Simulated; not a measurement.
# Sc2B2, r2SCAN: a self-consistent calculation at fixed positions

Program: an electronic-structure code (development build), plane waves with its own PAW datasets. The cell is a known structure type with other elements put in, at an estimated volume. It was generated, and needn't be a real material.

## Input

Lengths are in Å, energies in eV and positions fractional. Keys for the starting density, mixing and convergence are left out.

```yaml
crystal:
  lattice:
    - [3.483945, 0.0, 0.0]
    - [1.741973, -4.607935, 0.0]
    - [0.0, 0.0, -3.344503]
  atoms:
    - { symbol: Sc, position: [0.146, 0.708, 0.75] }
    - { symbol: Sc, position: [0.854, 0.292, 0.25] }
    - { symbol: B, position: [0.444, 0.112, 0.75] }
    - { symbol: B, position: [0.556, 0.888, 0.25] }
kpoints:
  mp_grid: { grid: [6, 4, 5], shift: [0.5, 0.5, 0.5] }
magnetization:
  spin_polarized: false
scf:
  occupations: { method: cold, width: 0.1041 }
  lower_state_search: "off"
hamiltonian:
  pseudopotentials: { kind: paw }
  xc: r2scan
basis:
  ecutwfc: 500
```

## Result

- Free energy: -4596.3345 eV per cell, -1149.0836 eV per atom (its zero depends on the PAW datasets)
- Energy extrapolated to zero smearing: -4596.3344 eV per cell
- Valence electrons: 28
- k-points at the start of the run: 36
- Spin: not polarised

Electrons near each atom are the smooth valence density's integral over a sphere (radii in Å: Sc 1.40, B 1.15). The spheres may overlap, only waves up to 11 Å⁻¹ are summed, and the values aren't ionic charges.

| Atom | Electrons |
|---|---|
| Sc 1 | 9.69 |
| Sc 2 | 9.69 |
| B 3 | 2.83 |
| B 4 | 2.83 |

Long-wave Fourier components of the smooth valence density, as its integral over the cell times exp(-iG·r), in electrons:

| h k l | d, Å | Re | Im |
|---|---|---|---|
| 0 1 0 | 4.608 | -0.92 | 0.00 |
| 1 1 0 | 3.259 | 5.29 | 0.00 |
| 1 0 0 | 3.259 | 5.29 | 0.00 |
| 0 1 1 | 2.707 | -9.44 | 0.00 |
| 0 1 -1 | 2.707 | 9.44 | 0.00 |
| 1 0 1 | 2.334 | 8.44 | 0.00 |
| 1 0 -1 | 2.334 | -8.44 | 0.00 |
| 1 1 1 | 2.334 | -8.44 | 0.00 |
| 1 1 -1 | 2.334 | 8.44 | 0.00 |
| 1 2 0 | 2.304 | -9.69 | 0.00 |
| 1 -1 0 | 2.304 | -9.70 | 0.00 |
| 0 2 0 | 2.304 | -8.40 | 0.00 |
| 1 2 1 | 1.897 | -3.36 | 0.00 |
| 1 2 -1 | 1.897 | 3.36 | 0.00 |

This state isn't known to be the ground state.
